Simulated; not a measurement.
# HgTl2S4, PBE: a self-consistent calculation at fixed positions

Program: an electronic-structure code (development build), plane waves with its own PAW datasets. The cell is a known structure type with other elements put in, at an estimated volume. It was generated, and needn't be a real material.

## Input

Lengths are in Å, energies in eV and positions fractional. Keys for the starting density, mixing and convergence are left out.

```yaml
crystal:
  lattice:
    - [0.0, 5.842387, 0.0]
    - [5.842387, 0.0, 0.0]
    - [2.921194, 2.921194, -5.427846]
  atoms:
    - { symbol: Hg, position: [0.0, 0.0, 0.0] }
    - { symbol: Tl, position: [0.5, 0.5, 0.0] }
    - { symbol: Tl, position: [0.75, 0.25, 0.5] }
    - { symbol: S, position: [0.4049, 0.4092, 0.7252] }
    - { symbol: S, position: [0.5908, 0.1301, 0.2748] }
    - { symbol: S, position: [0.8699, 0.8656, 0.7252] }
    - { symbol: S, position: [0.1344, 0.5951, 0.2748] }
kpoints:
  mp_grid: { grid: [4, 4, 4], shift: [0.0, 0.0, 0.5] }
magnetization:
  spin_polarized: false
scf:
  occupations: { method: fermi_dirac }
  lower_state_search: "off"
hamiltonian:
  pseudopotentials: { kind: paw }
  xc: pbe
total_charge: -2
basis:
  ecutwfc: 420
```

## Result

- Free energy: -40293.6060 eV per cell, -5756.2294 eV per atom (its zero depends on the PAW datasets)
- Energy extrapolated to zero smearing: -40293.5551 eV per cell
- Valence electrons: 72
- k-points at the start of the run: 12
- Spin: not polarised

Electrons near each atom are the smooth valence density's integral over a sphere (radii in Å: Hg 1.40, Tl 1.40, S 1.32). The spheres may overlap, only waves up to 11 Å⁻¹ are summed, and the values aren't ionic charges.

| Atom | Electrons |
|---|---|
| Hg 1 | 18.72 |
| Tl 2 | 11.70 |
| Tl 3 | 11.69 |
| S 4 | 5.50 |
| S 5 | 5.50 |
| S 6 | 5.50 |
| S 7 | 5.50 |

Long-wave Fourier components of the smooth valence density, as its integral over the cell times exp(-iG·r), in electrons:

| h k l | d, Å | Re | Im |
|---|---|---|---|
| 0 0 1 | 5.428 | 14.1 | 0.00 |
| 0 1 0 | 5.145 | 5.21 | -9.90 |
| 0 1 1 | 5.145 | 5.21 | 9.90 |
| 1 0 0 | 5.145 | 5.21 | 9.90 |
| 1 0 1 | 5.145 | 5.21 | -9.90 |
| 1 -1 0 | 4.131 | 15.6 | 0.00 |
| 1 1 1 | 4.131 | 15.6 | 0.00 |
| 1 -1 1 | 3.287 | 28.5 | 12.0 |
| 1 -1 -1 | 3.287 | 28.5 | -12.0 |
| 1 1 0 | 3.287 | 28.5 | 12.0 |
| 1 1 2 | 3.287 | 28.5 | -12.0 |
| 0 1 2 | 3.076 | 6.93 | -7.02 |
| 0 1 -1 | 3.076 | 6.93 | 7.02 |
| 1 0 2 | 3.076 | 6.93 | 7.02 |

This state isn't known to be the ground state.
